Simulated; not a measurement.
# YC, PBE: a self-consistent calculation at fixed positions

Program: an electronic-structure code (development build), plane waves with its own PAW datasets. The cell is a known structure type with other elements put in, at an estimated volume. It was generated, and needn't be a real material.

## Input

Lengths are in Å, energies in eV and positions fractional. Keys for the starting density, mixing and convergence are left out.

```yaml
crystal:
  lattice:
    - [0.0, 2.581098, 2.581098]
    - [2.581098, 0.0, 2.581098]
    - [2.581098, 2.581098, 0.0]
  atoms:
    - { symbol: "Y", position: [0.5, 0.5, 0.5] }
    - { symbol: C, position: [0.0, 0.0, 0.0] }
kpoints:
  mp_grid: { grid: [6, 6, 6], shift: [0.0, 0.0, 0.0] }
magnetization:
  spin_polarized: false
scf:
  occupations: { method: cold, width: 0.048 }
  lower_state_search: "off"
hamiltonian:
  pseudopotentials: { kind: paw }
  xc: pbe
basis:
  ecutwfc: 420
```

## Result

- Free energy: -4099.5703 eV per cell, -2049.7851 eV per atom (its zero depends on the PAW datasets)
- Energy extrapolated to zero smearing: -4099.5701 eV per cell
- Valence electrons: 15
- k-points at the start of the run: 16
- Spin: not polarised

Electrons near each atom are the smooth valence density's integral over a sphere (radii in Å: Y 1.40, C 1.06). The spheres may overlap, only waves up to 11 Å⁻¹ are summed, and the values aren't ionic charges.

| Atom | Electrons |
|---|---|
| Y 1 | 8.94 |
| C 2 | 3.51 |

Long-wave Fourier components of the smooth valence density, as its integral over the cell times exp(-iG·r), in electrons:

| h k l | d, Å | Re | Im |
|---|---|---|---|
| 0 0 1 | 2.980 | -2.85 | 0.00 |
| 0 1 0 | 2.980 | -2.85 | 0.00 |
| 1 0 0 | 2.980 | -2.85 | 0.00 |
| 1 1 1 | 2.980 | -2.85 | 0.00 |
| 0 1 1 | 2.581 | 6.31 | 0.00 |
| 1 0 1 | 2.581 | 6.31 | 0.00 |
| 1 1 0 | 2.581 | 6.31 | 0.00 |
| 0 1 -1 | 1.825 | 3.16 | 0.00 |
| 1 0 -1 | 1.825 | 3.16 | 0.00 |
| 1 1 2 | 1.825 | 3.16 | 0.00 |
| 1 2 1 | 1.825 | 3.16 | 0.00 |
| 1 -1 0 | 1.825 | 3.16 | 0.00 |
| 2 1 1 | 1.825 | 3.16 | 0.00 |
| 0 1 2 | 1.556 | -1.00 | 0.00 |

This state isn't known to be the ground state.
